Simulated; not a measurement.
# Ni3, r2SCAN: a self-consistent calculation at fixed positions

Program: an electronic-structure code (development build), plane waves with its own PAW datasets. The cell is a crystal's, with a point defect. It was generated, and needn't be a real material.

## Input

Lengths are in Å, energies in eV and positions fractional. Keys for the starting density, mixing and convergence are left out.

```yaml
crystal:
  lattice:
    - [3.50592, 0.029923, 0.121587]
    - [0.029923, 3.420929, 0.008315]
    - [0.121587, 0.008315, 3.328477]
  atoms:
    - { symbol: Ni, position: [0.018273, 0.514326, 0.499827] }
    - { symbol: Ni, position: [0.479966, 0.960853, 0.539342] }
    - { symbol: Ni, position: [0.479416, 0.495362, 0.974606] }
kpoints:
  mp_grid: { grid: [5, 5, 5], shift: [0.5, 0.0, 0.0] }
magnetization:
  spin_polarized: false
scf:
  occupations: { method: fermi_dirac, width: 0.1366 }
  lower_state_search: "off"
hamiltonian:
  pseudopotentials: { kind: paw }
  xc: r2scan
basis:
  ecutwfc: 500
```

## Result

- Free energy: -17533.6945 eV per cell, -5844.5648 eV per atom (its zero depends on the PAW datasets)
- Energy extrapolated to zero smearing: -17533.5201 eV per cell
- Valence electrons: 54
- k-points at the start of the run: 63
- Spin: not polarised

Electrons near each atom are the smooth valence density's integral over a sphere (radii in Å: Ni 1.38). The spheres may overlap, only waves up to 11 Å⁻¹ are summed, and the values aren't ionic charges.

| Atom | Electrons |
|---|---|
| Ni 1 | 17.78 |
| Ni 2 | 17.88 |
| Ni 3 | 17.91 |

Long-wave Fourier components of the smooth valence density, as its integral over the cell times exp(-iG·r), in electrons:

| h k l | d, Å | Re | Im |
|---|---|---|---|
| 1 0 0 | 3.499 | -14.4 | -5.39 |
| 0 1 0 | 3.421 | -14.8 | 4.41 |
| 0 0 1 | 3.322 | -14.0 | 5.76 |
| 1 0 1 | 2.499 | -11.7 | -3.60 |
| 1 1 0 | 2.467 | -11.2 | -0.02 |
| 1 -1 0 | 2.425 | -12.0 | 3.00 |
| 0 1 1 | 2.388 | -11.7 | -3.33 |
| 0 1 -1 | 2.378 | -10.4 | -5.17 |
| 1 0 -1 | 2.328 | -12.4 | 6.04 |
| 1 1 1 | 2.033 | 31.0 | 2.49 |
| 1 -1 1 | 2.004 | 30.4 | -1.32 |
| 1 1 -1 | 1.932 | 28.4 | 3.82 |
| 1 -1 -1 | 1.917 | 30.2 | 0.44 |
| 2 0 0 | 1.749 | 27.0 | 2.56 |

This state isn't known to be the ground state.
